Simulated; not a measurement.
# GaMn2Co, r2SCAN0: a self-consistent calculation at fixed positions

Program: an electronic-structure code (development build), plane waves with its own PAW datasets. The cell is a known structure type with other elements put in, at an estimated volume. It was generated, and needn't be a real material.

## Input

Lengths are in Å, energies in eV and positions fractional. Keys for the starting density, mixing and convergence are left out.

```yaml
crystal:
  lattice:
    - [0.0, 2.927305, 2.927305]
    - [2.927305, 0.0, 2.927305]
    - [2.927305, 2.927305, 0.0]
  atoms:
    - { symbol: Ga, position: [0.5, 0.5, 0.5] }
    - { symbol: Mn, position: [0.25, 0.25, 0.25] }
    - { symbol: Mn, position: [0.75, 0.75, 0.75] }
    - { symbol: Co, position: [0.0, 0.0, 0.0] }
kpoints:
  mp_grid: { grid: [3, 3, 3], shift: [0, 0, 0] }
magnetization:
  spin_polarized: false
scf:
  occupations: { method: gaussian, width: 0.0594 }
hamiltonian:
  pseudopotentials: { kind: paw }
  xc: r2scan0
basis:
  ecutwfc: 500
```

## Result

The hybrid ran on the mesh above. Its free energy and density were then corrected to a 5×5×5 mesh, by adding the change that an r2SCAN run showed between the two meshes.

- Free energy: -16714.7404 eV per cell, -4178.6851 eV per atom (its zero depends on the PAW datasets)
- Valence electrons: 60
- k-points at the start of the run: 4
- Spin: not polarised

Electrons near each atom are the smooth valence density's integral over a sphere (radii in Å: Ga 1.40, Mn 1.40, Co 1.39). The spheres may overlap, only waves up to 11 Å⁻¹ are summed, and the values aren't ionic charges.

| Atom | Electrons |
|---|---|
| Ga 1 | 12.53 |
| Mn 2 | 14.84 |
| Mn 3 | 14.84 |
| Co 4 | 16.89 |

Long-wave Fourier components of the smooth valence density, as the integral over the cell of the density times exp(-iG·r), in electrons:

| h k l | d, Å | Re | Im |
|---|---|---|---|
| 0 0 1 | 3.380 | 3.67 | 0.00 |
| 0 1 0 | 3.380 | 3.67 | 0.00 |
| 1 0 0 | 3.380 | 3.67 | 0.00 |
| 1 1 1 | 3.380 | 3.67 | 0.00 |
| 0 1 1 | 2.927 | 0.99 | 0.00 |
| 1 0 1 | 2.927 | 0.99 | 0.00 |
| 1 1 0 | 2.927 | 0.99 | 0.00 |
| 0 1 -1 | 2.070 | 32.3 | 0.00 |
| 1 0 -1 | 2.070 | 32.3 | 0.00 |
| 1 1 2 | 2.070 | 32.3 | 0.00 |
| 1 2 1 | 2.070 | 32.3 | 0.00 |
| 1 -1 0 | 2.070 | 32.3 | 0.00 |
| 2 1 1 | 2.070 | 32.3 | 0.00 |
| 0 1 2 | 1.765 | 2.20 | 0.00 |

This state isn't known to be the ground state. Spin polarisation was switched off, and a magnetic state may lie much lower.
